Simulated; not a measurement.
# Si8Ho4Cr8, PBE: a self-consistent calculation at fixed positions

Program: an electronic-structure code (development build), plane waves with its own PAW datasets. The cell is a slab in vacuum. It was generated, and needn't be a real material.

## Input

Lengths are in Å, energies in eV and positions fractional. Keys for the starting density, mixing and convergence are left out.

```yaml
crystal:
  lattice:
    - [3.78937, 0.0, 0.0]
    - [1.974587, 5.452276, 0.0]
    - [0.0, 0.0, 21.83778]
  atoms:
    - { symbol: Si, position: [0.431803, 0.146991, 0.04331] }
    - { symbol: Si, position: [0.556353, 0.90733, 0.208241] }
    - { symbol: Si, position: [0.633389, 0.664278, 0.372417] }
    - { symbol: Si, position: [0.776591, 0.427258, 0.52755] }
    - { symbol: Si, position: [0.622326, 0.776238, 0.012448] }
    - { symbol: Si, position: [0.68735, 0.539915, 0.164462] }
    - { symbol: Si, position: [0.864349, 0.276765, 0.339225] }
    - { symbol: Si, position: [0.989723, 0.015016, 0.49546] }
    - { symbol: Ho, position: [0.097732, 0.843947, 0.116927] }
    - { symbol: Ho, position: [0.183243, 0.56849, 0.274764] }
    - { symbol: Ho, position: [0.328438, 0.336321, 0.433098] }
    - { symbol: Ho, position: [0.472572, 0.100109, 0.602887] }
    - { symbol: Cr, position: [0.343269, 0.285371, 0.157627] }
    - { symbol: Cr, position: [0.46925, 0.017748, 0.313705] }
    - { symbol: Cr, position: [0.604837, 0.784836, 0.475315] }
    - { symbol: Cr, position: [0.718067, 0.559801, 0.63724] }
    - { symbol: Cr, position: [0.84237, 0.38687, 0.070511] }
    - { symbol: Cr, position: [0.936538, 0.134611, 0.239302] }
    - { symbol: Cr, position: [0.060024, 0.905837, 0.397695] }
    - { symbol: Cr, position: [0.180976, 0.66587, 0.553704] }
kpoints:
  mp_grid: { grid: [5, 4, 1], shift: [0.5, 0.5, 0.0] }
magnetization:
  spin_polarized: false
scf:
  occupations: { method: fermi_dirac }
  lower_state_search: "off"
hamiltonian:
  pseudopotentials: { kind: paw }
  xc: pbe
basis:
  ecutwfc: 420
```

## Result

- Free energy: -77373.9112 eV per cell, -3868.6956 eV per atom (its zero depends on the PAW datasets)
- Energy extrapolated to zero smearing: -77372.3819 eV per cell
- Valence electrons: 228
- k-points at the start of the run: 10
- Spin: not polarised

Electrons near each atom are the smooth valence density's integral over a sphere (radii in Å: Si 1.40, Ho 1.40, Cr 1.40). The spheres may overlap, only waves up to 11 Å⁻¹ are summed, and the values aren't ionic charges.

| Atom | Electrons |
|---|---|
| Si 1 | 3.70 |
| Si 2 | 4.12 |
| Si 3 | 4.15 |
| Si 4 | 3.98 |
| Si 5 | 3.30 |
| Si 6 | 4.12 |
| Si 7 | 4.11 |
| Si 8 | 4.18 |
| Ho 9 | 19.20 |
| Ho 10 | 19.13 |
| Ho 11 | 19.19 |
| Ho 12 | 18.94 |
| Cr 13 | 13.74 |
| Cr 14 | 13.85 |
| Cr 15 | 14.00 |
| Cr 16 | 13.02 |
| Cr 17 | 13.64 |
| Cr 18 | 13.78 |
| Cr 19 | 13.95 |
| Cr 20 | 13.70 |

Long-wave Fourier components of the smooth valence density, as its integral over the cell times exp(-iG·r), in electrons:

| h k l | d, Å | Re | Im |
|---|---|---|---|
| 0 0 1 | 21.838 | -56.5 | -84.0 |
| 0 0 2 | 10.919 | 14.7 | -39.4 |
| 0 0 3 | 7.279 | -5.53 | 1.68 |
| 0 0 4 | 5.459 | -24.9 | -14.8 |
| 0 1 0 | 5.452 | 2.61 | 0.77 |
| 0 1 1 | 5.290 | -8.55 | -16.9 |
| 0 1 -1 | 5.290 | 3.43 | -1.33 |
| 0 1 2 | 4.878 | -5.24 | 17.0 |
| 0 1 -2 | 4.878 | -0.72 | 3.91 |
| 0 0 5 | 4.368 | 0.04 | -25.9 |
| 0 1 3 | 4.364 | 0.70 | -4.73 |
| 0 1 -3 | 4.364 | -0.30 | -3.69 |
| 0 1 4 | 3.858 | -1.66 | 2.63 |
| 0 1 -4 | 3.858 | -24.4 | 6.33 |

This state isn't known to be the ground state.
